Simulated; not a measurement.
# Sb4F10As2, PBE: a self-consistent calculation at fixed positions

Program: an electronic-structure code (development build), plane waves with its own PAW datasets. The cell is a known structure type with other elements put in, then strained and with its atoms displaced. It was generated, and needn't be a real material.

## Input

Lengths are in Å, energies in eV and positions fractional. Keys for the starting density, mixing and convergence are left out.

```yaml
crystal:
  lattice:
    - [5.781744, 0.124434, -0.05883]
    - [2.754827, -6.454134, -0.130193]
    - [0.061141, -0.095797, -6.291812]
  atoms:
    - { symbol: Sb, position: [0.767516, 0.493917, 0.76518] }
    - { symbol: Sb, position: [0.244309, 0.505805, 0.255304] }
    - { symbol: F, position: [0.351637, 0.75143, 0.983724] }
    - { symbol: F, position: [0.641322, 0.235338, 0.461966] }
    - { symbol: F, position: [0.110784, 0.238233, 0.031819] }
    - { symbol: F, position: [0.884461, 0.758105, 0.548915] }
    - { symbol: F, position: [0.639562, 0.241346, 0.038558] }
    - { symbol: F, position: [0.336536, 0.767212, 0.535067] }
    - { symbol: F, position: [0.876962, 0.770688, 0.956428] }
    - { symbol: F, position: [0.125472, 0.24186, 0.461682] }
    - { symbol: F, position: [0.228579, 0.537537, 0.752274] }
    - { symbol: F, position: [0.772088, 0.46212, 0.241721] }
    - { symbol: Sb, position: [0.565929, 0.856602, 0.252512] }
    - { symbol: Sb, position: [0.417274, 0.142828, 0.735888] }
    - { symbol: As, position: [0.085828, 0.821442, 0.757929] }
    - { symbol: As, position: [0.917542, 0.178234, 0.246115] }
kpoints:
  mp_grid: { grid: [4, 3, 3], shift: [0.5, 0.5, 0.0] }
magnetization:
  spin_polarized: false
scf:
  occupations: { method: methfessel_paxton, width: 0.1071 }
  lower_state_search: "off"
hamiltonian:
  pseudopotentials: { kind: paw }
  xc: pbe
basis:
  ecutwfc: 420
```

## Result

- Free energy: -43722.3091 eV per cell, -2732.6443 eV per atom (its zero depends on the PAW datasets)
- Energy extrapolated to zero smearing: -43722.3083 eV per cell
- Valence electrons: 160
- k-points at the start of the run: 18
- Spin: not polarised

Electrons near each atom are the smooth valence density's integral over a sphere (radii in Å: Sb 1.40, F 0.96, As 1.40). The spheres may overlap, only waves up to 11 Å⁻¹ are summed, and the values aren't ionic charges.

| Atom | Electrons |
|---|---|
| Sb 1 | 12.71 |
| Sb 2 | 12.70 |
| F 3 | 6.69 |
| F 4 | 6.71 |
| F 5 | 6.74 |
| F 6 | 6.71 |
| F 7 | 6.69 |
| F 8 | 6.72 |
| F 9 | 6.75 |
| F 10 | 6.71 |
| F 11 | 6.74 |
| F 12 | 6.74 |
| Sb 13 | 12.81 |
| Sb 14 | 12.81 |
| As 15 | 14.84 |
| As 16 | 14.64 |

Long-wave Fourier components of the smooth valence density, as its integral over the cell times exp(-iG·r), in electrons:

| h k l | d, Å | Re | Im |
|---|---|---|---|
| 0 1 0 | 6.510 | -7.17 | -0.02 |
| 0 0 1 | 6.288 | 1.08 | -0.23 |
| 1 0 0 | 5.366 | 7.23 | -2.10 |
| 1 1 0 | 5.199 | 3.13 | -0.10 |
| 0 1 1 | 4.595 | -18.9 | 0.99 |
| 0 1 -1 | 4.454 | 15.4 | 0.80 |
| 1 0 1 | 4.095 | 13.3 | 5.20 |
| 1 1 1 | 4.070 | -11.6 | -4.26 |
| 1 0 -1 | 4.069 | -10.2 | 0.04 |
| 1 1 -1 | 3.946 | 16.4 | -0.11 |
| 1 -1 0 | 3.543 | -14.6 | -0.63 |
| 1 2 0 | 3.401 | -14.3 | 1.21 |
| 0 2 0 | 3.255 | -32.6 | 0.31 |
| 0 0 2 | 3.144 | -28.1 | -0.05 |

This state isn't known to be the ground state.
